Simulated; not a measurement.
# Y2C4, r2SCAN: a self-consistent calculation at fixed positions

Program: an electronic-structure code (development build), plane waves with its own PAW datasets. The cell is strained, with displaced atoms. It was generated, and needn't be a real material.

## Input

Lengths are in Å, energies in eV and positions fractional. Keys for the starting density, mixing and convergence are left out.

```yaml
crystal:
  lattice:
    - [-1.892927, 5.617965, 3.159378]
    - [3.762352, -0.006467, -0.002437]
    - [1.879992, 1.879226, -3.178777]
  atoms:
    - { symbol: "Y", position: [0.991035, 0.983912, 0.003993] }
    - { symbol: "Y", position: [0.50164, 0.989099, 0.504607] }
    - { symbol: C, position: [0.210602, 0.425716, 0.393346] }
    - { symbol: C, position: [0.701749, 0.412546, 0.897099] }
    - { symbol: C, position: [0.295112, 0.622153, 0.081501] }
    - { symbol: C, position: [0.806602, 0.62328, 0.593036] }
kpoints:
  mp_grid: { grid: [3, 6, 5], shift: [0.5, 0.0, 0.5] }
magnetization:
  spin_polarized: false
scf:
  occupations: { method: cold, width: 0.0225 }
  lower_state_search: "off"
hamiltonian:
  pseudopotentials: { kind: paw }
  xc: r2scan
basis:
  ecutwfc: 500
```

## Result

- Free energy: -8728.0206 eV per cell, -1454.6701 eV per atom (its zero depends on the PAW datasets)
- Energy extrapolated to zero smearing: -8728.0206 eV per cell
- Valence electrons: 38
- k-points at the start of the run: 46
- Spin: not polarised

Electrons near each atom are the smooth valence density's integral over a sphere (radii in Å: Y 1.40, C 1.06). The spheres may overlap, only waves up to 11 Å⁻¹ are summed, and the values aren't ionic charges.

| Atom | Electrons |
|---|---|
| Y 1 | 8.80 |
| Y 2 | 8.80 |
| C 3 | 4.29 |
| C 4 | 4.23 |
| C 5 | 4.29 |
| C 6 | 4.23 |

Long-wave Fourier components of the smooth valence density, as its integral over the cell times exp(-iG·r), in electrons:

| h k l | d, Å | Re | Im |
|---|---|---|---|
| 1 0 0 | 6.440 | 0.04 | 0.48 |
| 0 0 1 | 3.692 | 0.14 | 0.15 |
| 1 -1 0 | 3.256 | -0.21 | 0.14 |
| 0 1 1 | 3.249 | -0.07 | 0.09 |
| 1 -1 -1 | 3.238 | 3.06 | -0.87 |
| 1 0 1 | 3.235 | 3.35 | -0.30 |
| 0 1 0 | 3.234 | 3.17 | 2.06 |
| 2 0 0 | 3.220 | 2.83 | 0.90 |
| 1 0 -1 | 3.173 | 13.5 | 0.36 |
| 2 -1 0 | 2.660 | 17.4 | 0.38 |
| 1 1 1 | 2.651 | 17.3 | -0.10 |
| 2 -1 -1 | 2.633 | -0.02 | 0.65 |
| 1 1 0 | 2.626 | 0.08 | 0.81 |
| 2 0 1 | 2.454 | -0.23 | 0.36 |

This state isn't known to be the ground state.
